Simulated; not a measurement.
# Cl4Se4Nb2, r2SCAN: a self-consistent calculation at fixed positions

Program: an electronic-structure code (development build), plane waves with its own PAW datasets. The cell is strained, with displaced atoms. It was generated, and needn't be a real material.

## Input

Lengths are in Å, energies in eV and positions fractional. Keys for the starting density, mixing and convergence are left out.

```yaml
crystal:
  lattice:
    - [6.319914, 0.023417, -0.041802]
    - [-3.134572, 5.44108, 0.060648]
    - [-2.667289, 1.740344, 6.417371]
  atoms:
    - { symbol: Cl, position: [0.592764, 0.359004, 0.208925] }
    - { symbol: Cl, position: [0.423835, 0.643865, 0.75434] }
    - { symbol: Se, position: [0.927747, 0.115634, 0.6596] }
    - { symbol: Se, position: [0.08344, 0.897401, 0.32883] }
    - { symbol: Cl, position: [0.172346, 0.51801, 0.234668] }
    - { symbol: Cl, position: [0.836152, 0.482763, 0.784581] }
    - { symbol: Se, position: [0.250423, 0.044411, 0.861045] }
    - { symbol: Se, position: [0.709432, 0.951869, 0.156559] }
    - { symbol: Nb, position: [0.130389, 0.230758, 0.012272] }
    - { symbol: Nb, position: [0.903531, 0.743294, 0.995381] }
kpoints:
  mp_grid: { grid: [4, 4, 3], shift: [0.0, 0.5, 0.5] }
magnetization:
  spin_polarized: false
scf:
  occupations: { method: fermi_dirac }
  lower_state_search: "off"
hamiltonian:
  pseudopotentials: { kind: paw }
  xc: r2scan
basis:
  ecutwfc: 500
```

## Result

- Free energy: -35382.7184 eV per cell, -3538.2718 eV per atom (its zero depends on the PAW datasets)
- Energy extrapolated to zero smearing: -35382.7178 eV per cell
- Valence electrons: 118
- k-points at the start of the run: 24
- Spin: not polarised

Electrons near each atom are the smooth valence density's integral over a sphere (radii in Å: Cl 1.28, Se 1.40, Nb 1.40). The spheres may overlap, only waves up to 11 Å⁻¹ are summed, and the values aren't ionic charges.

| Atom | Electrons |
|---|---|
| Cl 1 | 6.30 |
| Cl 2 | 6.23 |
| Se 3 | 15.31 |
| Se 4 | 15.25 |
| Cl 5 | 6.29 |
| Cl 6 | 6.30 |
| Se 7 | 15.65 |
| Se 8 | 15.02 |
| Nb 9 | 11.59 |
| Nb 10 | 11.62 |

Long-wave Fourier components of the smooth valence density, as its integral over the cell times exp(-iG·r), in electrons:

| h k l | d, Å | Re | Im |
|---|---|---|---|
| 0 0 1 | 6.387 | 28.0 | -1.90 |
| 1 0 0 | 5.351 | 32.2 | -2.56 |
| 0 1 0 | 5.249 | 30.6 | -0.34 |
| 1 -1 -1 | 5.150 | 11.5 | -7.90 |
| 1 -1 0 | 4.859 | 23.3 | -1.81 |
| 0 1 1 | 4.732 | 15.9 | -1.94 |
| 1 0 -1 | 4.641 | -5.56 | -3.85 |
| 1 0 1 | 3.715 | 5.14 | 0.47 |
| 0 1 -1 | 3.604 | -8.78 | 1.53 |
| 1 -1 -2 | 3.490 | -33.2 | -5.07 |
| 1 -1 1 | 3.227 | 6.11 | -3.00 |
| 0 0 2 | 3.193 | -17.3 | -1.54 |
| 1 1 0 | 3.161 | 8.50 | -3.05 |
| 2 -1 -1 | 3.152 | 7.79 | -8.10 |

This state isn't known to be the ground state.
